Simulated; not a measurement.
# NiO3La, a composed functional: a self-consistent calculation at fixed positions

Program: an electronic-structure code (development build), plane waves with its own PAW datasets. The cell is a known structure type with other elements put in, then strained and with its atoms displaced. It was generated, and needn't be a real material.

## Input

Lengths are in Å, energies in eV and positions fractional. Keys for the starting density, mixing and convergence are left out.

```yaml
crystal:
  lattice:
    - [3.8556, 0.006167, 0.008675]
    - [0.006167, 3.830129, 0.005528]
    - [0.008675, 0.005528, 3.823824]
  atoms:
    - { symbol: Ni, position: [0.517303, 0.510596, 0.491634], spin: 2.0 }
    - { symbol: O, position: [0.504766, 0.48892, 0.00901], spin: 0.0 }
    - { symbol: O, position: [0.029245, 0.522533, 0.472706], spin: 0.0 }
    - { symbol: O, position: [0.477942, 0.999272, 0.512282], spin: 0.0 }
    - { symbol: La, position: [0.978939, 0.994151, 0.992647], spin: 0.0 }
kpoints:
  mp_grid: { grid: [5, 5, 5], shift: [0, 0, 0] }
magnetization:
  spin_polarized: true
scf:
  occupations: { method: fermi_dirac }
hamiltonian:
  pseudopotentials: { kind: paw }
  xc:
    exchange: pbe
    correlation: pbe
    exx: { coeff: 0.217, omega: 0.205 }
basis:
  ecutwfc: 420
```

## Result

- Free energy: -13796.8189 eV per cell, -2759.3638 eV per atom (its zero depends on the PAW datasets)
- Energy extrapolated to zero smearing: -13796.8126 eV per cell
- Valence electrons: 47
- k-points at the start of the run: 63
- Spin: collinear, with every site's spin moment under 0.01 μB

Electrons near each atom are the smooth valence density's integral over a sphere (radii in Å: Ni 1.38, O 0.95, La 1.40). The spheres may overlap, only waves up to 11 Å⁻¹ are summed, and the values aren't ionic charges.

| Atom | Electrons |
|---|---|
| Ni 1 | 18.76 |
| O 2 | 5.72 |
| O 3 | 5.71 |
| O 4 | 5.71 |
| La 5 | 8.05 |

Long-wave Fourier components of the smooth valence density, as the integral over the cell of the density times exp(-iG·r), in electrons:

| h k l | d, Å | Re | Im |
|---|---|---|---|
| 1 0 0 | 3.856 | -14.3 | 0.88 |
| 0 1 0 | 3.830 | -14.2 | 1.58 |
| 0 0 1 | 3.824 | -14.2 | -1.28 |
| 1 1 0 | 2.722 | 11.9 | -0.77 |
| 1 0 1 | 2.721 | 11.8 | 0.54 |
| 1 -1 0 | 2.713 | 11.8 | -1.05 |
| 0 1 1 | 2.710 | 11.8 | 0.47 |
| 1 0 -1 | 2.709 | 11.8 | 0.49 |
| 0 1 -1 | 2.702 | 11.6 | -3.73 |
| 1 1 1 | 2.223 | 1.10 | 1.47 |
| 1 -1 1 | 2.214 | 0.96 | 0.28 |
| 1 1 -1 | 2.212 | 0.83 | 2.25 |
| 1 -1 -1 | 2.211 | 0.95 | 1.02 |
| 2 0 0 | 1.928 | 19.3 | -2.33 |

A later search on this cell and these settings reached a state 69 meV per atom lower, so the state above isn't the ground state.
